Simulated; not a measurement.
# Re2Pd4, r2SCAN: a self-consistent calculation at fixed positions

Program: an electronic-structure code (development build), plane waves with its own PAW datasets. The cell is a known structure type with other elements put in, at an estimated volume. It was generated, and needn't be a real material.

## Input

Lengths are in Å, energies in eV and positions fractional. Keys for the starting density, mixing and convergence are left out.

```yaml
crystal:
  lattice:
    - [0.0, 4.58161239, 0.0]
    - [4.02291439, -2.29080619, 0.0]
    - [0.0, 0.0, -4.54235558]
  atoms:
    - { symbol: Re, position: [0.22, 0.0, 0.75] }
    - { symbol: Re, position: [0.78, 0.0, 0.25] }
    - { symbol: Pd, position: [0.887, 0.334, 0.75] }
    - { symbol: Pd, position: [0.113, 0.666, 0.25] }
    - { symbol: Pd, position: [0.447, 0.334, 0.25] }
    - { symbol: Pd, position: [0.553, 0.666, 0.75] }
kpoints:
  mp_grid: { grid: [5, 5, 4], shift: [0.0, 0.0, 0.0] }
magnetization:
  spin_polarized: false
scf:
  occupations: { method: tetrahedron }
  lower_state_search: "off"
hamiltonian:
  pseudopotentials: { kind: paw }
  xc: r2scan
basis:
  ecutwfc: 500
```

## Result

- Free energy: -49702.7668 eV per cell, -8283.7945 eV per atom (its zero depends on the PAW datasets)
- Valence electrons: 102
- k-points at the start of the run: 27
- Spin: not polarised

Electrons near each atom are the smooth valence density's integral over a sphere (radii in Å: Re 1.40, Pd 1.40). The spheres may overlap, only waves up to 11 Å⁻¹ are summed, and the values aren't ionic charges.

| Atom | Electrons |
|---|---|
| Re 1 | 13.68 |
| Re 2 | 13.68 |
| Pd 3 | 17.76 |
| Pd 4 | 17.76 |
| Pd 5 | 17.76 |
| Pd 6 | 17.76 |

Long-wave Fourier components of the smooth valence density, as its integral over the cell times exp(-iG·r), in electrons:

| h k l | d, Å | Re | Im |
|---|---|---|---|
| 0 1 0 | 4.023 | -7.06 | 0.00 |
| 1 0 0 | 3.981 | -1.25 | 0.00 |
| 1 -1 0 | 3.981 | -1.25 | 0.00 |
| 1 0 1 | 2.994 | -6.72 | 0.00 |
| 1 0 -1 | 2.994 | 6.72 | 0.00 |
| 1 -1 1 | 2.994 | -6.72 | 0.00 |
| 1 -1 -1 | 2.994 | 6.72 | 0.00 |
| 1 1 0 | 2.315 | 8.96 | 0.00 |
| 1 -2 0 | 2.315 | 8.96 | 0.00 |
| 2 -1 0 | 2.291 | -43.5 | 0.00 |
| 0 0 2 | 2.271 | -46.3 | 0.00 |
| 1 1 1 | 2.062 | 39.7 | 0.00 |
| 1 1 -1 | 2.062 | -39.7 | 0.00 |
| 1 -2 1 | 2.062 | 39.7 | 0.00 |

This state isn't known to be the ground state.
